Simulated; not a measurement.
# Mo2P2O10, PBE: a self-consistent calculation at fixed positions

Program: an electronic-structure code (development build), plane waves with its own PAW datasets. The cell matches entry 4000897 of the Crystallography Open Database, at 1.011 times its volume per atom.

## Input

Lengths are in Å, energies in eV and positions fractional. Keys for the starting density, mixing and convergence are left out.

```yaml
crystal:
  lattice:
    - [3.715176, 3.619069, 0.0]
    - [3.715176, -3.619069, 0.0]
    - [3.472224, 0.0, -6.436347]
  atoms:
    - { symbol: Mo, position: [0.7413, 0.2587, 0.5] }
    - { symbol: Mo, position: [0.2587, 0.7413, 0.0] }
    - { symbol: P, position: [0.84884, 0.61936, 0.7769] }
    - { symbol: P, position: [0.61936, 0.84884, 0.2769] }
    - { symbol: O, position: [0.06938, 0.41242, 0.2719] }
    - { symbol: O, position: [0.41242, 0.06938, 0.7719] }
    - { symbol: O, position: [0.91114, 0.87586, 0.5856] }
    - { symbol: O, position: [0.87586, 0.91114, 0.0856] }
    - { symbol: O, position: [0.09466, 0.54734, 0.8585] }
    - { symbol: O, position: [0.54734, 0.09466, 0.3585] }
    - { symbol: O, position: [0.7976, 0.3784, 0.72023] }
    - { symbol: O, position: [0.3784, 0.7976, 0.22023] }
    - { symbol: O, position: [0.5537, 0.5449, 0.9492] }
    - { symbol: O, position: [0.5449, 0.5537, 0.4492] }
kpoints:
  mp_grid: { grid: [4, 4, 3], shift: [0.0, 0.0, 0.0] }
magnetization:
  spin_polarized: false
scf:
  occupations: { method: fermi_dirac }
  lower_state_search: "off"
hamiltonian:
  pseudopotentials: { kind: paw }
  xc: pbe
basis:
  ecutwfc: 420
```

## Result

- Free energy: -17098.1933 eV per cell, -1221.2995 eV per atom (its zero depends on the PAW datasets)
- Energy extrapolated to zero smearing: -17098.0586 eV per cell
- Valence electrons: 98
- k-points at the start of the run: 17
- Spin: not polarised

Electrons near each atom are the smooth valence density's integral over a sphere (radii in Å: Mo 1.40, P 1.39, O 0.95). The spheres may overlap, only waves up to 11 Å⁻¹ are summed, and the values aren't ionic charges.

| Atom | Electrons |
|---|---|
| Mo 1 | 13.29 |
| Mo 2 | 13.29 |
| P 3 | 9.76 |
| P 4 | 9.76 |
| O 5 | 5.65 |
| O 6 | 5.65 |
| O 7 | 5.90 |
| O 8 | 5.90 |
| O 9 | 5.85 |
| O 10 | 5.85 |
| O 11 | 5.97 |
| O 12 | 5.97 |
| O 13 | 5.96 |
| O 14 | 5.96 |

Long-wave Fourier components of the smooth valence density, as the integral over the cell of the density times exp(-iG·r), in electrons:

| h k l | d, Å | Re | Im |
|---|---|---|---|
| 0 1 0 | 4.852 | -6.12 | 9.27 |
| 1 0 0 | 4.852 | -6.12 | 9.27 |
| 0 1 1 | 4.765 | 0.83 | 16.5 |
| 1 0 1 | 4.765 | -0.83 | -16.5 |
| 1 -1 0 | 3.619 | -21.1 | 0.00 |
| 0 1 -1 | 3.349 | -7.16 | 25.5 |
| 1 0 -1 | 3.349 | 7.16 | -25.5 |
| 1 1 0 | 3.270 | 11.5 | 0.65 |
| 1 0 2 | 3.263 | 2.94 | -5.78 |
| 0 1 2 | 3.263 | 2.94 | -5.78 |
| 0 0 2 | 3.218 | 4.98 | 6.63 |
| 1 1 2 | 3.165 | 33.5 | -0.25 |
| 1 -1 1 | 3.155 | 14.3 | 4.01 |
| 1 -1 -1 | 3.155 | -14.3 | 4.01 |

This state isn't known to be the ground state.
